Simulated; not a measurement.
# Ge5CoHo, r2SCAN: a self-consistent calculation at fixed positions

Program: an electronic-structure code (development build), plane waves with its own PAW datasets. The cell is a known structure type with other elements put in, at an estimated volume. It was generated, and needn't be a real material.

## Input

Lengths are in Å, energies in eV and positions fractional. Keys for the starting density, mixing and convergence are left out.

```yaml
crystal:
  lattice:
    - [4.160776, 0.0, 0.0]
    - [0.0, 4.160776, 0.0]
    - [0.0, 0.0, 6.781506]
  atoms:
    - { symbol: Ge, position: [0.0, 0.5, 0.3051] }
    - { symbol: Ge, position: [0.5, 0.0, 0.3051] }
    - { symbol: Ge, position: [0.0, 0.5, 0.6949] }
    - { symbol: Ge, position: [0.5, 0.0, 0.6949] }
    - { symbol: Co, position: [0.0, 0.0, 0.5] }
    - { symbol: Ge, position: [0.5, 0.5, 0.0] }
    - { symbol: Ho, position: [0.0, 0.0, 0.0] }
kpoints:
  mp_grid: { grid: [4, 4, 3], shift: [0.5, 0.5, 0.0] }
magnetization:
  spin_polarized: false
scf:
  occupations: { method: fermi_dirac, width: 0.0455 }
  lower_state_search: standard
hamiltonian:
  pseudopotentials: { kind: paw }
  xc: r2scan
basis:
  ecutwfc: 500
```

## Result

- Free energy: -37975.0865 eV per cell, -5425.0124 eV per atom (its zero depends on the PAW datasets)
- Energy extrapolated to zero smearing: -37975.0354 eV per cell
- Valence electrons: 108
- k-points at the start of the run: 24 (the crystal's symmetry wasn't imposed)
- Spin: not polarised

Electrons near each atom are the smooth valence density's integral over a sphere (radii in Å: Ge 1.40, Co 1.39, Ho 1.40). The spheres may overlap, only waves up to 11 Å⁻¹ are summed, and the values aren't ionic charges.

| Atom | Electrons |
|---|---|
| Ge 1 | 13.01 |
| Ge 2 | 13.02 |
| Ge 3 | 13.01 |
| Ge 4 | 13.02 |
| Co 5 | 17.15 |
| Ge 6 | 12.93 |
| Ho 7 | 19.11 |

Long-wave Fourier components of the smooth valence density, as its integral over the cell times exp(-iG·r), in electrons:

| h k l | d, Å | Re | Im |
|---|---|---|---|
| 0 0 1 | 6.782 | -1.55 | 0.00 |
| 0 1 0 | 4.161 | 19.5 | 0.00 |
| 1 0 0 | 4.161 | 19.4 | 0.00 |
| 0 1 1 | 3.546 | -9.22 | 0.00 |
| 0 1 -1 | 3.546 | -9.22 | 0.00 |
| 1 0 1 | 3.546 | -9.22 | 0.00 |
| 1 0 -1 | 3.546 | -9.22 | 0.00 |
| 0 0 2 | 3.391 | 6.65 | 0.00 |
| 1 1 0 | 2.942 | -2.80 | 0.00 |
| 1 -1 0 | 2.942 | -2.80 | 0.00 |
| 1 1 1 | 2.699 | 21.9 | 0.00 |
| 1 1 -1 | 2.699 | 21.9 | 0.00 |
| 1 -1 1 | 2.699 | 21.9 | 0.00 |
| 1 -1 -1 | 2.699 | 21.9 | 0.00 |

This state isn't known to be the ground state.
